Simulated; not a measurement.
# Sb2P2O10, a composed functional: a self-consistent calculation at fixed positions

Program: an electronic-structure code (development build), plane waves with its own PAW datasets. The cell matches entry 1530584 of the Crystallography Open Database, at 1.001 times its volume per atom.

## Input

Lengths are in Å, energies in eV and positions fractional. Keys for the starting density, mixing and convergence are left out.

```yaml
crystal:
  lattice:
    - [3.396316, 4.017465, 0.0]
    - [3.396316, -4.017465, 0.0]
    - [3.078449, 0.0, -6.339803]
  atoms:
    - { symbol: Sb, position: [0.0, 0.0, 0.0] }
    - { symbol: Sb, position: [0.0, 0.0, 0.5] }
    - { symbol: P, position: [0.3348, 0.6652, 0.75] }
    - { symbol: P, position: [0.6652, 0.3348, 0.25] }
    - { symbol: O, position: [0.8635, 0.3133, 0.3746] }
    - { symbol: O, position: [0.6867, 0.1365, 0.1254] }
    - { symbol: O, position: [0.1365, 0.6867, 0.6254] }
    - { symbol: O, position: [0.3133, 0.8635, 0.8746] }
    - { symbol: O, position: [0.6288, 0.7408, 0.5988] }
    - { symbol: O, position: [0.2592, 0.3712, 0.9012] }
    - { symbol: O, position: [0.3712, 0.2592, 0.4012] }
    - { symbol: O, position: [0.7408, 0.6288, 0.0988] }
    - { symbol: O, position: [0.9105, 0.0895, 0.75] }
    - { symbol: O, position: [0.0895, 0.9105, 0.25] }
kpoints:
  mp_grid: { grid: [4, 4, 3], shift: [0.0, 0.0, 0.0] }
magnetization:
  spin_polarized: false
scf:
  occupations: { method: fermi_dirac }
  lower_state_search: "off"
hamiltonian:
  pseudopotentials: { kind: paw }
  xc: { exchange: r2scan, correlation: pbesol }
basis:
  ecutwfc: 500
```

## Result

- Free energy: -20241.4778 eV per cell, -1445.8198 eV per atom (its zero depends on the PAW datasets)
- Energy extrapolated to zero smearing: -20241.4778 eV per cell
- Valence electrons: 100
- k-points at the start of the run: 17
- Spin: not polarised

Electrons near each atom are the smooth valence density's integral over a sphere (radii in Å: Sb 1.40, P 1.39, O 0.95). The spheres may overlap, only waves up to 11 Å⁻¹ are summed, and the values aren't ionic charges.

| Atom | Electrons |
|---|---|
| Sb 1 | 13.94 |
| Sb 2 | 13.94 |
| P 3 | 9.85 |
| P 4 | 9.85 |
| O 5 | 6.00 |
| O 6 | 6.00 |
| O 7 | 6.00 |
| O 8 | 6.00 |
| O 9 | 6.02 |
| O 10 | 6.02 |
| O 11 | 6.02 |
| O 12 | 6.02 |
| O 13 | 5.88 |
| O 14 | 5.88 |

Long-wave Fourier components of the smooth valence density, as its integral over the cell times exp(-iG·r), in electrons:

| h k l | d, Å | Re | Im |
|---|---|---|---|
| 0 1 0 | 4.864 | 23.9 | 0.00 |
| 1 0 0 | 4.864 | 23.9 | 0.00 |
| 0 1 1 | 4.735 | -11.3 | 0.00 |
| 1 0 1 | 4.735 | 11.3 | 0.00 |
| 1 -1 0 | 4.018 | 19.0 | 0.00 |
| 1 -1 1 | 3.393 | -14.9 | 0.00 |
| 1 -1 -1 | 3.393 | 14.9 | 0.00 |
| 0 1 -1 | 3.339 | 13.0 | 0.00 |
| 1 0 -1 | 3.339 | -13.0 | 0.00 |
| 0 1 2 | 3.216 | 26.3 | 0.00 |
| 1 0 2 | 3.216 | 26.3 | 0.00 |
| 0 0 2 | 3.170 | 11.1 | 0.00 |
| 1 1 0 | 3.055 | 25.3 | 0.00 |
| 1 1 2 | 2.930 | 4.78 | 0.00 |

This state isn't known to be the ground state.
